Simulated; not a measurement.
# YPd2Sn, PBE: a self-consistent calculation at fixed positions

Program: an electronic-structure code (development build), plane waves with its own PAW datasets. The cell is strained, with displaced atoms. It was generated, and needn't be a real material.

## Input

Lengths are in Å, energies in eV and positions fractional. Keys for the starting density, mixing and convergence are left out.

```yaml
crystal:
  lattice:
    - [-0.050981, 3.30683, 3.290014]
    - [3.287324, -0.112485, 3.351517]
    - [3.284, 3.36501, -0.109161]
  atoms:
    - { symbol: "Y", position: [0.499587, 0.494811, 0.526477] }
    - { symbol: Pd, position: [0.271165, 0.24411, 0.234764] }
    - { symbol: Pd, position: [0.77992, 0.733903, 0.734042] }
    - { symbol: Sn, position: [0.999885, 0.028392, 0.987291] }
kpoints:
  mp_grid: { grid: [5, 5, 5], shift: [0.5, 0.0, 0.0] }
magnetization:
  spin_polarized: false
scf:
  occupations: { method: fermi_dirac }
  lower_state_search: "off"
hamiltonian:
  pseudopotentials: { kind: paw }
  xc: pbe
basis:
  ecutwfc: 420
```

## Result

- Free energy: -23821.8315 eV per cell, -5955.4579 eV per atom (its zero depends on the PAW datasets)
- Energy extrapolated to zero smearing: -23821.7991 eV per cell
- Valence electrons: 61
- k-points at the start of the run: 63
- Spin: not polarised

Electrons near each atom are the smooth valence density's integral over a sphere (radii in Å: Y 1.40, Pd 1.40, Sn 1.40). The spheres may overlap, only waves up to 11 Å⁻¹ are summed, and the values aren't ionic charges.

| Atom | Electrons |
|---|---|
| Y 1 | 9.02 |
| Pd 2 | 17.37 |
| Pd 3 | 17.37 |
| Sn 4 | 12.34 |

Long-wave Fourier components of the smooth valence density, as the integral over the cell of the density times exp(-iG·r), in electrons:

| h k l | d, Å | Re | Im |
|---|---|---|---|
| 0 1 0 | 3.944 | 2.04 | -2.05 |
| 0 0 1 | 3.939 | 3.09 | 1.93 |
| 1 0 0 | 3.853 | 3.83 | -0.14 |
| 1 1 1 | 3.774 | 3.27 | -0.07 |
| 1 0 1 | 3.389 | -10.6 | 1.34 |
| 1 1 0 | 3.372 | -10.5 | 0.95 |
| 0 1 1 | 3.311 | -10.2 | -5.86 |
| 0 1 -1 | 2.453 | 29.6 | -1.46 |
| 1 -1 0 | 2.388 | 28.4 | -3.23 |
| 1 0 -1 | 2.380 | 28.2 | -4.65 |
| 1 1 2 | 2.348 | 28.2 | 0.72 |
| 1 2 1 | 2.345 | 28.1 | -0.69 |
| 2 1 1 | 2.332 | 27.9 | -3.87 |
| 1 -1 1 | 2.074 | 3.18 | 1.89 |

This state isn't known to be the ground state.
